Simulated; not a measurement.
# PdLi2O2Mg2Si, a composed functional: a self-consistent calculation at fixed positions

Program: an electronic-structure code (development build), plane waves with its own PAW datasets. The cell is a stack of two films. It was generated, and needn't be a real material.

## Input

Lengths are in Å, energies in eV and positions fractional. Keys for the starting density, mixing and convergence are left out.

```yaml
crystal:
  lattice:
    - [3.767077, -0.012697, 4.9e-05]
    - [-1.90861, 7.312729, 0.035256]
    - [5.7e-05, 0.020825, 4.464308]
  atoms:
    - { symbol: Pd, position: [0.469373, 0.739553, 0.315313] }
    - { symbol: Li, position: [0.07394, 0.12815, 0.377377] }
    - { symbol: Li, position: [0.720873, 0.343308, 0.209801] }
    - { symbol: O, position: [0.904069, 0.625763, 0.14199] }
    - { symbol: O, position: [0.188947, 0.248166, 0.08182] }
    - { symbol: Mg, position: [0.455621, 0.143904, 0.856764] }
    - { symbol: Mg, position: [0.115315, 0.435285, 0.549964] }
    - { symbol: Si, position: [0.271838, 0.789792, 0.703407] }
kpoints:
  mp_grid: { grid: [5, 3, 4], shift: [0.5, 0.0, 0.0] }
magnetization:
  spin_polarized: false
scf:
  occupations: { method: fermi_dirac }
  lower_state_search: "off"
hamiltonian:
  pseudopotentials: { kind: paw }
  xc: { exchange: { pbe: 0.8, slater: 0.2 }, correlation: pbe }
basis:
  ecutwfc: 420
```

## Result

- Free energy: -12928.9966 eV per cell, -1616.1246 eV per atom (its zero depends on the PAW datasets)
- Energy extrapolated to zero smearing: -12928.9460 eV per cell
- Valence electrons: 60
- k-points at the start of the run: 31
- Spin: not polarised

Electrons near each atom are the smooth valence density's integral over a sphere (radii in Å: Pd 1.40, Li 1.40, O 0.95, Mg 1.40, Si 1.40). The spheres may overlap, only waves up to 11 Å⁻¹ are summed, and the values aren't ionic charges.

| Atom | Electrons |
|---|---|
| Pd 1 | 17.57 |
| Li 2 | 4.15 |
| Li 3 | 3.32 |
| O 4 | 5.47 |
| O 5 | 5.73 |
| Mg 6 | 9.67 |
| Mg 7 | 8.99 |
| Si 8 | 3.85 |

Long-wave Fourier components of the smooth valence density, as its integral over the cell times exp(-iG·r), in electrons:

| h k l | d, Å | Re | Im |
|---|---|---|---|
| 0 1 0 | 7.306 | -6.67 | 3.01 |
| 0 0 1 | 4.464 | -2.39 | -12.8 |
| 0 1 1 | 3.825 | 20.5 | -2.71 |
| 0 1 -1 | 3.793 | -7.51 | -14.0 |
| 1 -1 0 | 3.654 | -5.20 | 8.98 |
| 0 2 0 | 3.653 | -17.1 | -8.03 |
| 1 0 0 | 3.642 | -7.51 | -12.1 |
| 1 -2 0 | 2.990 | 13.4 | -2.30 |
| 1 1 0 | 2.970 | -14.7 | -8.76 |
| 0 2 1 | 2.840 | -5.63 | 2.98 |
| 1 -1 -1 | 2.831 | -6.17 | -12.6 |
| 1 0 1 | 2.825 | 0.59 | 5.02 |
| 1 -1 1 | 2.824 | 13.7 | -20.2 |
| 1 0 -1 | 2.818 | -4.76 | 1.46 |

This state isn't known to be the ground state.
